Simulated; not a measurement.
# Ru2Sn7Mg2, r2SCAN: a self-consistent calculation at fixed positions

Program: an electronic-structure code (development build), plane waves with its own PAW datasets. The cell is a crystal's, with a point defect. It was generated, and needn't be a real material.

## Input

Lengths are in Å, energies in eV and positions fractional. Keys for the starting density, mixing and convergence are left out.

```yaml
crystal:
  lattice:
    - [-0.000731, 6.706068, 0.016086]
    - [6.596306, -0.000731, 0.218183]
    - [3.117003, 3.33934, -5.560141]
  atoms:
    - { symbol: Ru, position: [0.255663, 0.276184, 0.477719] }
    - { symbol: Ru, position: [0.750836, 0.754586, 0.489703] }
    - { symbol: Sn, position: [0.719973, 0.547325, 0.272944] }
    - { symbol: Sn, position: [0.483782, 0.037355, 0.291912] }
    - { symbol: Sn, position: [0.019604, 0.212034, 0.262007] }
    - { symbol: Sn, position: [0.234971, 0.71648, 0.28243] }
    - { symbol: Sn, position: [0.755681, 0.282522, 0.738267] }
    - { symbol: Sn, position: [0.998899, 0.791063, 0.693133] }
    - { symbol: Sn, position: [0.469127, 0.980963, 0.722254] }
    - { symbol: Mg, position: [0.999835, 0.007799, 0.988665] }
    - { symbol: Mg, position: [0.506341, 0.508055, 0.000872] }
kpoints:
  mp_grid: { grid: [3, 3, 3], shift: [0.5, 0.5, 0.0] }
magnetization:
  spin_polarized: false
scf:
  occupations: { method: gaussian, width: 0.1221 }
  lower_state_search: "off"
hamiltonian:
  pseudopotentials: { kind: paw }
  xc: r2scan
basis:
  ecutwfc: 500
```

## Result

- Free energy: -57903.8474 eV per cell, -5263.9861 eV per atom (its zero depends on the PAW datasets)
- Energy extrapolated to zero smearing: -57903.8302 eV per cell
- Valence electrons: 150
- k-points at the start of the run: 14
- Spin: not polarised

Electrons near each atom are the smooth valence density's integral over a sphere (radii in Å: Ru 1.40, Sn 1.40, Mg 1.40). The spheres may overlap, only waves up to 11 Å⁻¹ are summed, and the values aren't ionic charges.

| Atom | Electrons |
|---|---|
| Ru 1 | 15.18 |
| Ru 2 | 15.18 |
| Sn 3 | 12.34 |
| Sn 4 | 12.43 |
| Sn 5 | 12.28 |
| Sn 6 | 12.36 |
| Sn 7 | 12.29 |
| Sn 8 | 12.28 |
| Sn 9 | 12.34 |
| Mg 10 | 8.99 |
| Mg 11 | 9.06 |

Long-wave Fourier components of the smooth valence density, as its integral over the cell times exp(-iG·r), in electrons:

| h k l | d, Å | Re | Im |
|---|---|---|---|
| 0 1 0 | 5.862 | 11.0 | 2.21 |
| 1 0 0 | 5.784 | -0.93 | 7.14 |
| 1 0 1 | 5.760 | -12.7 | 2.37 |
| 0 0 1 | 5.668 | -24.9 | -14.1 |
| 0 1 1 | 5.541 | -2.98 | 7.59 |
| 1 -1 0 | 4.700 | 11.6 | -12.4 |
| 1 1 1 | 4.698 | 22.5 | 0.49 |
| 1 1 0 | 3.708 | -5.03 | -9.22 |
| 1 -1 1 | 3.697 | 7.23 | -4.75 |
| 1 -1 -1 | 3.544 | -11.6 | 11.1 |
| 1 1 2 | 3.532 | -2.81 | 9.24 |
| 0 1 -1 | 3.373 | -0.90 | -13.4 |
| 2 0 1 | 3.353 | 22.9 | 8.35 |
| 1 0 -1 | 3.299 | 10.3 | -0.47 |

This state isn't known to be the ground state.
